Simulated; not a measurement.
# PbTiO3, r2SCAN: a self-consistent calculation at fixed positions

Program: an electronic-structure code (development build), plane waves with its own PAW datasets. The cell is a slab in vacuum. It was generated, and needn't be a real material.

## Input

Lengths are in Å, energies in eV and positions fractional. Keys for the starting density, mixing and convergence are left out.

```yaml
crystal:
  lattice:
    - [5.681838, 0.0, 0.0]
    - [-0.050955, 3.997003, 0.0]
    - [0.0, 0.0, 13.106257]
  atoms:
    - { symbol: Pb, position: [0.181408, 0.984219, 0.085488] }
    - { symbol: Ti, position: [0.722853, 0.506382, 0.077628] }
    - { symbol: O, position: [0.462196, 0.470524, 0.164623] }
    - { symbol: O, position: [0.949632, 0.48243, 0.161914] }
    - { symbol: O, position: [0.729495, 0.97845, 0.05922] }
kpoints:
  mp_grid: { grid: [3, 5, 1], shift: [0.5, 0.0, 0.0] }
magnetization:
  spin_polarized: false
scf:
  occupations: { method: cold, width: 0.1619 }
  lower_state_search: "off"
hamiltonian:
  pseudopotentials: { kind: paw }
  xc: r2scan
basis:
  ecutwfc: 500
```

## Result

- Free energy: -16132.0648 eV per cell, -3226.4130 eV per atom (its zero depends on the PAW datasets)
- Energy extrapolated to zero smearing: -16132.0648 eV per cell
- Valence electrons: 44
- k-points at the start of the run: 8
- Spin: not polarised

Electrons near each atom are the smooth valence density's integral over a sphere (radii in Å: Pb 1.40, Ti 1.40, O 0.95). The spheres may overlap, only waves up to 11 Å⁻¹ are summed, and the values aren't ionic charges.

| Atom | Electrons |
|---|---|
| Pb 1 | 11.71 |
| Ti 2 | 12.13 |
| O 3 | 5.55 |
| O 4 | 5.69 |
| O 5 | 5.67 |

Long-wave Fourier components of the smooth valence density, as its integral over the cell times exp(-iG·r), in electrons:

| h k l | d, Å | Re | Im |
|---|---|---|---|
| 0 0 1 | 13.106 | 33.3 | -24.8 |
| 0 0 2 | 6.553 | 10.2 | -33.2 |
| 1 0 0 | 5.681 | 2.02 | 5.74 |
| 1 0 1 | 5.213 | 3.58 | 4.35 |
| 1 0 -1 | 5.213 | -0.10 | 6.42 |
| 0 0 3 | 4.369 | -7.67 | -24.5 |
| 1 0 2 | 4.293 | 4.29 | 2.56 |
| 1 0 -2 | 4.293 | -2.55 | 6.16 |
| 0 1 0 | 3.997 | -4.26 | 0.48 |
| 0 1 1 | 3.823 | -0.36 | 7.25 |
| 0 1 -1 | 3.823 | 0.50 | -5.27 |
| 1 0 3 | 3.463 | 4.13 | 0.94 |
| 1 0 -3 | 3.463 | -4.87 | 4.71 |
| 0 1 2 | 3.412 | 8.03 | 6.35 |

This state isn't known to be the ground state.
